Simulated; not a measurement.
# CoSiOs2S4, a composed functional: a self-consistent calculation at fixed positions

Program: an electronic-structure code (development build), plane waves with its own PAW datasets. The cell is a known structure type with other elements put in, then strained and with its atoms displaced. It was generated, and needn't be a real material.

## Input

Lengths are in Å, energies in eV and positions fractional. Keys for the starting density, mixing and convergence are left out.

```yaml
crystal:
  lattice:
    - [0.057315, 5.42665, -0.175308]
    - [5.283036, 0.057315, 0.133333]
    - [2.539537, 2.913747, -5.400723]
  atoms:
    - { symbol: Co, position: [0.989369, 0.968263, 0.998797] }
    - { symbol: Si, position: [0.49108, 0.484744, 0.995485] }
    - { symbol: Os, position: [0.735534, 0.27599, 0.494893] }
    - { symbol: Os, position: [0.267265, 0.764391, 0.481903] }
    - { symbol: S, position: [0.410409, 0.386648, 0.747048] }
    - { symbol: S, position: [0.58938, 0.110402, 0.252331] }
    - { symbol: S, position: [0.852701, 0.86149, 0.754368] }
    - { symbol: S, position: [0.121777, 0.587116, 0.261225] }
kpoints:
  mp_grid: { grid: [4, 4, 4], shift: [0.5, 0.5, 0.5] }
magnetization:
  spin_polarized: false
scf:
  occupations: { method: fermi_dirac, width: 0.0208 }
  lower_state_search: "off"
hamiltonian:
  pseudopotentials: { kind: paw }
  xc: { exchange: rpw86, correlation: lda }
basis:
  ecutwfc: 420
```

## Result

- Free energy: -32670.5637 eV per cell, -4083.8205 eV per atom (its zero depends on the PAW datasets)
- Energy extrapolated to zero smearing: -32670.5571 eV per cell
- Valence electrons: 77
- k-points at the start of the run: 32
- Spin: not polarised

Electrons near each atom are the smooth valence density's integral over a sphere (radii in Å: Co 1.39, Si 1.40, Os 1.40, S 1.32). The spheres may overlap, only waves up to 11 Å⁻¹ are summed, and the values aren't ionic charges.

| Atom | Electrons |
|---|---|
| Co 1 | 16.42 |
| Si 2 | 3.75 |
| Os 3 | 15.21 |
| Os 4 | 15.05 |
| S 5 | 6.01 |
| S 6 | 5.86 |
| S 7 | 5.58 |
| S 8 | 5.82 |

Long-wave Fourier components of the smooth valence density, as its integral over the cell times exp(-iG·r), in electrons:

| h k l | d, Å | Re | Im |
|---|---|---|---|
| 0 0 1 | 5.366 | -8.76 | -1.73 |
| 1 0 1 | 4.968 | 12.2 | 0.83 |
| 0 1 0 | 4.833 | 10.6 | 2.83 |
| 1 0 0 | 4.714 | 8.48 | 1.36 |
| 0 1 1 | 4.644 | 13.6 | 2.58 |
| 1 1 1 | 3.826 | -7.07 | 7.62 |
| 1 -1 0 | 3.736 | -6.05 | -4.54 |
| 1 -1 1 | 3.189 | 33.7 | 13.5 |
| 1 1 2 | 3.129 | 33.3 | -7.03 |
| 1 1 0 | 3.102 | 30.8 | 11.7 |
| 1 0 2 | 3.079 | 12.5 | 0.99 |
| 0 1 -1 | 3.033 | 12.1 | 2.48 |
| 1 -1 -1 | 2.956 | 30.9 | -11.1 |
| 1 0 -1 | 2.900 | 15.1 | 0.99 |

This state isn't known to be the ground state.
